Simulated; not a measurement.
# SmSe, a composed functional: a self-consistent calculation at fixed positions

Program: an electronic-structure code (development build), plane waves with its own PAW datasets. The cell is a known structure type with other elements put in, at an estimated volume. It was generated, and needn't be a real material.

## Input

Lengths are in Å, energies in eV and positions fractional. Keys for the starting density, mixing and convergence are left out.

```yaml
crystal:
  lattice:
    - [0.0, 3.020777, 3.020777]
    - [3.020777, 0.0, 3.020777]
    - [3.020777, 3.020777, 0.0]
  atoms:
    - { symbol: Sm, position: [0.0, 0.0, 0.0] }
    - { symbol: Se, position: [0.5, 0.5, 0.5] }
kpoints:
  mp_grid: { grid: [3, 3, 3], shift: [0, 0, 0] }
magnetization:
  spin_polarized: false
scf:
  occupations: { method: fermi_dirac }
hamiltonian:
  pseudopotentials: { kind: paw }
  xc:
    exchange: pbe
    correlation: pbe
    exx: [{ coeff: 0.188, omega: 0.754 }, { coeff: 0.138 }]
basis:
  ecutwfc: 420
```

## Result

The hybrid ran on the mesh above. Its free energy and density were then corrected to a 5×5×5 mesh, by adding the change that a PBE run showed between the two meshes.

- Free energy: -13713.9792 eV per cell, -6856.9896 eV per atom (its zero depends on the PAW datasets)
- Valence electrons: 32
- Spin: not polarised

Electrons near each atom are the smooth valence density's integral over a sphere (radii in Å: Sm 1.40, Se 1.40). The spheres may overlap, only waves up to 11 Å⁻¹ are summed, and the values aren't ionic charges.

| Atom | Electrons |
|---|---|
| Sm 1 | 13.71 |
| Se 2 | 15.16 |

Long-wave Fourier components of the smooth valence density, as its integral over the cell times exp(-iG·r), in electrons:

| h k l | d, Å | Re | Im |
|---|---|---|---|
| 1 1 1 | 3.488 | -2.03 | 0.00 |
| 0 0 1 | 3.488 | -2.03 | 0.00 |
| 0 1 0 | 3.488 | -2.03 | 0.00 |
| 1 0 0 | 3.488 | -2.03 | 0.00 |
| 0 1 1 | 3.021 | 19.8 | 0.00 |
| 1 0 1 | 3.021 | 19.8 | 0.00 |
| 1 1 0 | 3.021 | 19.8 | 0.00 |
| 1 1 2 | 2.136 | 14.1 | 0.00 |
| 1 -1 0 | 2.136 | 14.1 | 0.00 |
| 0 1 -1 | 2.136 | 14.0 | 0.00 |
| 1 0 -1 | 2.136 | 14.1 | 0.00 |
| 1 2 1 | 2.136 | 14.1 | 0.00 |
| 2 1 1 | 2.136 | 14.0 | 0.00 |
| 1 -1 1 | 1.822 | -2.63 | 0.00 |

A later search on this cell and these settings reached a lower state, so the state above isn't the ground state.
